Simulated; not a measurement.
# Sr4Br8, r2SCAN: a self-consistent calculation at fixed positions

Program: an electronic-structure code (development build), plane waves with its own PAW datasets. The cell is a known structure type with other elements put in, then strained and with its atoms displaced. It was generated, and needn't be a real material.

## Input

Lengths are in Å, energies in eV and positions fractional. Keys for the starting density, mixing and convergence are left out.

```yaml
crystal:
  lattice:
    - [7.841401, -0.00264, 6.2e-05]
    - [-0.001582, 4.699825, 0.000574]
    - [7.5e-05, 0.00115, 9.428405]
  atoms:
    - { symbol: Sr, position: [0.256738, 0.276933, 0.124533] }
    - { symbol: Sr, position: [0.277875, 0.716622, 0.603807] }
    - { symbol: Sr, position: [0.772837, 0.262088, 0.365349] }
    - { symbol: Sr, position: [0.757843, 0.695923, 0.89581] }
    - { symbol: Br, position: [0.132609, 0.256751, 0.413235] }
    - { symbol: Br, position: [0.380096, 0.751124, 0.939901] }
    - { symbol: Br, position: [0.665723, 0.252573, 0.046893] }
    - { symbol: Br, position: [0.861395, 0.682647, 0.570598] }
    - { symbol: Br, position: [0.006424, 0.260361, 0.812693] }
    - { symbol: Br, position: [0.445787, 0.706203, 0.33459] }
    - { symbol: Br, position: [0.547829, 0.229644, 0.687338] }
    - { symbol: Br, position: [0.004211, 0.76926, 0.143778] }
kpoints:
  mp_grid: { grid: [3, 4, 2], shift: [0.0, 0.0, 0.5] }
magnetization:
  spin_polarized: false
scf:
  occupations: { method: fermi_dirac }
  lower_state_search: "off"
hamiltonian:
  pseudopotentials: { kind: paw }
  xc: r2scan
basis:
  ecutwfc: 500
```

## Result

- Free energy: -36590.3532 eV per cell, -3049.1961 eV per atom (its zero depends on the PAW datasets)
- Energy extrapolated to zero smearing: -36590.3532 eV per cell
- Valence electrons: 96
- k-points at the start of the run: 12
- Spin: not polarised

Electrons near each atom are the smooth valence density's integral over a sphere (radii in Å: Sr 1.40, Br 1.40). The spheres may overlap, only waves up to 11 Å⁻¹ are summed, and the values aren't ionic charges.

| Atom | Electrons |
|---|---|
| Sr 1 | 8.00 |
| Sr 2 | 7.95 |
| Sr 3 | 7.98 |
| Sr 4 | 8.09 |
| Br 5 | 6.25 |
| Br 6 | 6.21 |
| Br 7 | 6.27 |
| Br 8 | 6.20 |
| Br 9 | 6.15 |
| Br 10 | 6.17 |
| Br 11 | 6.13 |
| Br 12 | 6.18 |

Long-wave Fourier components of the smooth valence density, as its integral over the cell times exp(-iG·r), in electrons:

| h k l | d, Å | Re | Im |
|---|---|---|---|
| 0 0 1 | 9.428 | 2.01 | -0.79 |
| 1 0 0 | 7.841 | 0.98 | 0.68 |
| 1 0 1 | 6.029 | -6.50 | 0.57 |
| 1 0 -1 | 6.029 | 1.88 | 4.39 |
| 0 0 2 | 4.714 | 5.53 | 0.74 |
| 0 1 0 | 4.700 | -8.16 | -1.02 |
| 0 1 1 | 4.207 | -6.40 | -0.56 |
| 0 1 -1 | 4.206 | 9.15 | 0.90 |
| 1 0 2 | 4.040 | -12.3 | 1.04 |
| 1 0 -2 | 4.040 | 11.3 | 0.64 |
| 1 -1 0 | 4.032 | -3.53 | 1.60 |
| 1 1 0 | 4.030 | 2.89 | -3.58 |
| 2 0 0 | 3.921 | -10.8 | 5.08 |
| 1 -1 -1 | 3.708 | 5.13 | -0.98 |

This state isn't known to be the ground state.
